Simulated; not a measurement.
# Ca12S11, r2SCAN: a self-consistent calculation at fixed positions

Program: an electronic-structure code (development build), plane waves with its own PAW datasets. The cell is a crystal's, with a point defect. It was generated, and needn't be a real material.

## Input

Lengths are in Å, energies in eV and positions fractional. Keys for the starting density, mixing and convergence are left out.

```yaml
crystal:
  lattice:
    - [0.0, 5.67452454, 5.67452454]
    - [5.67452454, 0.0, 5.67452454]
    - [8.51178682, 8.51178682, 0.0]
  atoms:
    - { symbol: Ca, position: [0.0, 0.0, 0.0] }
    - { symbol: Ca, position: [0.0, 0.0, 0.333333333] }
    - { symbol: Ca, position: [0.008171007, 0.008171007, 0.661219328], spin: 0.1667 }
    - { symbol: Ca, position: [0.008171007, 0.491828993, 0.005447338], spin: 0.1667 }
    - { symbol: Ca, position: [0.0, 0.5, 0.333333333] }
    - { symbol: Ca, position: [0.008171007, 0.491828993, 0.661219328], spin: 0.1667 }
    - { symbol: Ca, position: [0.491828993, 0.008171007, 0.005447338], spin: 0.1667 }
    - { symbol: Ca, position: [0.5, 0.0, 0.333333333] }
    - { symbol: Ca, position: [0.491828993, 0.008171007, 0.661219328], spin: 0.1667 }
    - { symbol: Ca, position: [0.491828993, 0.491828993, 0.005447338], spin: 0.1667 }
    - { symbol: Ca, position: [0.5, 0.5, 0.333333333] }
    - { symbol: Ca, position: [0.5, 0.5, 0.666666667] }
    - { symbol: S, position: [0.25, 0.25, 0.166666667] }
    - { symbol: S, position: [0.25, 0.25, 0.5] }
    - { symbol: S, position: [0.25, 0.25, 0.833333333] }
    - { symbol: S, position: [0.25, 0.75, 0.166666667] }
    - { symbol: S, position: [0.25, 0.75, 0.5] }
    - { symbol: S, position: [0.25, 0.75, 0.833333333] }
    - { symbol: S, position: [0.75, 0.25, 0.166666667] }
    - { symbol: S, position: [0.75, 0.25, 0.5] }
    - { symbol: S, position: [0.75, 0.25, 0.833333333] }
    - { symbol: S, position: [0.75, 0.75, 0.166666667] }
    - { symbol: S, position: [0.75, 0.75, 0.5] }
kpoints:
  mp_grid: { grid: [3, 3, 2], shift: [0.5, 0.5, 0.0] }
magnetization:
  spin_polarized: true
scf:
  occupations: { method: fermi_dirac, width: 0.0169 }
hamiltonian:
  pseudopotentials: { kind: paw }
  xc: r2scan
basis:
  ecutwfc: 500
total_charge: 1
```

## Result

- Free energy: -31885.7753 eV per cell, -1386.3381 eV per atom (its zero depends on the PAW datasets)
- Energy extrapolated to zero smearing: -31885.7753 eV per cell
- Valence electrons: 185
- k-points at the start of the run: 8
- Spin: collinear
- Total spin moment of the cell: about 1.0 μB

Electrons near each atom are the smooth valence density's integral over a sphere (radii in Å: Ca 1.40, S 1.32). The spheres may overlap, only waves up to 11 Å⁻¹ are summed, and the values aren't ionic charges. The spin moments are the program's own, from other spheres that don't overlap.

| Atom | Electrons | Spin moment, μB |
|---|---|---|
| Ca 1 | 8.43 | 0.00 |
| Ca 2 | 8.43 | 0.00 |
| Ca 3 | 8.42 | 0.02 |
| Ca 4 | 8.42 | 0.02 |
| Ca 5 | 8.43 | 0.00 |
| Ca 6 | 8.42 | 0.02 |
| Ca 7 | 8.42 | 0.02 |
| Ca 8 | 8.43 | 0.00 |
| Ca 9 | 8.42 | 0.02 |
| Ca 10 | 8.42 | 0.02 |
| Ca 11 | 8.43 | 0.00 |
| Ca 12 | 8.43 | 0.00 |
| S 13 | 5.46 | 0.00 |
| S 14 | 5.46 | 0.00 |
| S 15 | 5.41 | 0.01 |
| S 16 | 5.42 | 0.01 |
| S 17 | 5.42 | 0.01 |
| S 18 | 5.42 | 0.01 |
| S 19 | 5.42 | 0.01 |
| S 20 | 5.42 | 0.01 |
| S 21 | 5.42 | 0.01 |
| S 22 | 5.42 | 0.01 |
| S 23 | 5.42 | 0.01 |

Long-wave Fourier components of the smooth valence density, as its integral over the cell times exp(-iG·r), in electrons:

| h k l | d, Å | Re | Im |
|---|---|---|---|
| 0 0 1 | 9.829 | -3.69 | -6.39 |
| 1 1 1 | 6.950 | 3.68 | 6.37 |
| 0 1 1 | 6.552 | 5.42 | -3.13 |
| 1 0 1 | 6.552 | 5.42 | -3.13 |
| 0 1 0 | 6.552 | 0.00 | -7.82 |
| 1 0 0 | 6.552 | 0.00 | -7.82 |
| 1 1 2 | 5.675 | -3.66 | 6.34 |
| 1 1 0 | 5.675 | 4.98 | 0.00 |
| 0 0 2 | 4.914 | 3.66 | -6.34 |
| 0 1 2 | 4.768 | 3.34 | 1.93 |
| 1 0 2 | 4.768 | 3.34 | 1.93 |
| 0 1 -1 | 4.768 | -5.08 | -2.93 |
| 1 0 -1 | 4.768 | -5.08 | -2.93 |
| 1 1 3 | 4.013 | -3.78 | 0.00 |

This state isn't known to be the ground state.
